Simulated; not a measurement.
# HfTa3O12K4, r2SCAN: a self-consistent calculation at fixed positions

Program: an electronic-structure code (development build), plane waves with its own PAW datasets. The cell is a crystal's, with a point defect. It was generated, and needn't be a real material.

## Input

Lengths are in Å, energies in eV and positions fractional. Keys for the starting density, mixing and convergence are left out.

```yaml
crystal:
  lattice:
    - [3.95531745, 3.95531745, 0.0]
    - [-3.95531745, 3.95531745, 0.0]
    - [0.0, 0.0, 7.91063489]
  atoms:
    - { symbol: Hf, position: [0.0, 0.0, 0.0] }
    - { symbol: Ta, position: [0.0, 0.0, 0.5] }
    - { symbol: Ta, position: [0.5, 0.5, 0.0] }
    - { symbol: Ta, position: [0.5, 0.5, 0.5] }
    - { symbol: O, position: [0.260045678, 0.739954322, 0.0], spin: 0.1667 }
    - { symbol: O, position: [0.25, 0.75, 0.5] }
    - { symbol: O, position: [0.739954322, 0.260045678, 0.0], spin: 0.1667 }
    - { symbol: O, position: [0.75, 0.25, 0.5] }
    - { symbol: O, position: [0.260045678, 0.260045678, 0.0], spin: 0.1667 }
    - { symbol: O, position: [0.25, 0.25, 0.5] }
    - { symbol: O, position: [0.739954322, 0.739954322, 0.0], spin: 0.1667 }
    - { symbol: O, position: [0.75, 0.75, 0.5] }
    - { symbol: O, position: [0.0, 0.0, 0.260045678], spin: 0.1667 }
    - { symbol: O, position: [0.0, 0.0, 0.739954322], spin: 0.1667 }
    - { symbol: O, position: [0.5, 0.5, 0.25] }
    - { symbol: O, position: [0.5, 0.5, 0.75] }
    - { symbol: K, position: [0.5, 0.0, 0.25] }
    - { symbol: K, position: [0.5, 0.0, 0.75] }
    - { symbol: K, position: [0.0, 0.5, 0.25] }
    - { symbol: K, position: [0.0, 0.5, 0.75] }
kpoints:
  mp_grid: { grid: [3, 3, 3], shift: [0.0, 0.0, 0.0] }
magnetization:
  spin_polarized: true
scf:
  occupations: { method: fermi_dirac }
hamiltonian:
  pseudopotentials: { kind: paw }
  xc: r2scan
basis:
  ecutwfc: 500
```

## Result

- Free energy: -58584.6700 eV per cell, -2929.2335 eV per atom (its zero depends on the PAW datasets)
- Energy extrapolated to zero smearing: -58584.5698 eV per cell
- Valence electrons: 173
- k-points at the start of the run: 6
- Spin: collinear, with every site's spin moment under 0.01 μB

Electrons near each atom are the smooth valence density's integral over a sphere (radii in Å: Hf 1.40, Ta 1.40, O 0.95, K 1.40). The spheres may overlap, only waves up to 11 Å⁻¹ are summed, and the values aren't ionic charges.

| Atom | Electrons |
|---|---|
| Hf 1 | 24.50 |
| Ta 2 | 12.17 |
| Ta 3 | 12.44 |
| Ta 4 | 11.90 |
| O 5 | 5.84 |
| O 6 | 5.83 |
| O 7 | 5.84 |
| O 8 | 5.83 |
| O 9 | 5.84 |
| O 10 | 5.83 |
| O 11 | 5.84 |
| O 12 | 5.83 |
| O 13 | 5.84 |
| O 14 | 5.84 |
| O 15 | 5.82 |
| O 16 | 5.82 |
| K 17 | 7.95 |
| K 18 | 7.95 |
| K 19 | 7.95 |
| K 20 | 7.95 |

Long-wave Fourier components of the smooth valence density, as its integral over the cell times exp(-iG·r), in electrons:

| h k l | d, Å | Re | Im |
|---|---|---|---|
| 0 0 1 | 7.911 | 12.0 | 0.00 |
| 0 1 0 | 5.594 | 11.0 | 0.00 |
| 1 0 0 | 5.594 | 11.0 | 0.00 |
| 0 1 1 | 4.567 | 10.0 | 0.00 |
| 0 1 -1 | 4.567 | 10.0 | 0.00 |
| 1 0 1 | 4.567 | 10.0 | 0.00 |
| 1 0 -1 | 4.567 | 10.0 | 0.00 |
| 1 1 0 | 3.955 | 40.6 | 0.00 |
| 1 -1 0 | 3.955 | 40.6 | 0.00 |
| 0 0 2 | 3.955 | 40.6 | 0.00 |
| 1 1 1 | 3.538 | 11.0 | 0.00 |
| 1 1 -1 | 3.538 | 11.0 | 0.00 |
| 1 -1 1 | 3.538 | 11.0 | 0.00 |
| 1 -1 -1 | 3.538 | 11.0 | 0.00 |

This state isn't known to be the ground state.
